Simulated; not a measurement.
# I4Bi4, a composed functional: a self-consistent calculation at fixed positions

Program: an electronic-structure code (development build), plane waves with its own PAW datasets. The cell is a crystal's, with a point defect. It was generated, and needn't be a real material. It carries a charge of -1 e.

## Input

Lengths are in Å, energies in eV and positions fractional. Keys for the starting density, mixing and convergence are left out.

```yaml
crystal:
  lattice:
    - [0.023747, 4.38043, -0.032659]
    - [7.210695, -2.151656, -0.038261]
    - [3.30889, 0.090886, -9.933805]
  atoms:
    - { symbol: I, position: [0.899905, 0.725287, 0.599671] }
    - { symbol: I, position: [0.109485, 0.261209, 0.392495] }
    - { symbol: I, position: [0.2216, 0.383153, 0.734447] }
    - { symbol: Bi, position: [0.800587, 0.614228, 0.268533] }
    - { symbol: Bi, position: [0.890365, 0.679681, 0.975278] }
    - { symbol: Bi, position: [0.204091, 0.363881, 0.017404] }
    - { symbol: Bi, position: [0.547782, 0.082397, 0.774652] }
    - { symbol: I, position: [0.459855, 0.914188, 0.202962] }
kpoints:
  mp_grid: { grid: [4, 3, 2], shift: [0.5, 0.5, 0.0] }
magnetization:
  spin_polarized: false
scf:
  occupations: { method: fermi_dirac }
  lower_state_search: "off"
hamiltonian:
  pseudopotentials: { kind: paw }
  xc:
    exchange: { pbe: { weight: 1.0, kappa: 0.639, mu: 0.2055 } }
    correlation: pbe
total_charge: -1
basis:
  ecutwfc: 420
```

## Result

- Free energy: -79437.9711 eV per cell, -9929.7464 eV per atom (its zero depends on the PAW datasets)
- Energy extrapolated to zero smearing: -79437.8821 eV per cell
- Valence electrons: 129
- k-points at the start of the run: 12
- Spin: not polarised

Electrons near each atom are the smooth valence density's integral over a sphere (radii in Å: I 1.40, Bi 1.40). The spheres may overlap, only waves up to 11 Å⁻¹ are summed, and the values aren't ionic charges.

| Atom | Electrons |
|---|---|
| I 1 | 15.11 |
| I 2 | 15.06 |
| I 3 | 15.09 |
| Bi 4 | 12.76 |
| Bi 5 | 12.86 |
| Bi 6 | 12.80 |
| Bi 7 | 12.78 |
| I 8 | 15.12 |

Long-wave Fourier components of the smooth valence density, as the integral over the cell of the density times exp(-iG·r), in electrons:

| h k l | d, Å | Re | Im |
|---|---|---|---|
| 0 0 1 | 9.908 | 5.68 | 0.61 |
| 0 1 0 | 6.835 | -14.0 | 1.61 |
| 0 1 1 | 6.734 | 7.59 | -0.64 |
| 0 0 2 | 4.954 | -17.1 | -2.84 |
| 0 1 -1 | 4.931 | -12.7 | 6.02 |
| 0 1 2 | 4.819 | 9.55 | 1.66 |
| 1 0 0 | 4.178 | 14.3 | -6.49 |
| 1 -1 0 | 4.164 | 9.48 | 0.12 |
| 1 0 1 | 4.015 | -6.27 | -1.67 |
| 1 -1 -1 | 3.960 | -9.59 | -2.20 |
| 1 -1 1 | 3.728 | -6.95 | 3.33 |
| 1 0 -1 | 3.703 | -14.3 | -4.98 |
| 0 2 1 | 3.610 | 15.4 | 4.58 |
| 0 1 -2 | 3.509 | -30.7 | 5.30 |

This state isn't known to be the ground state.
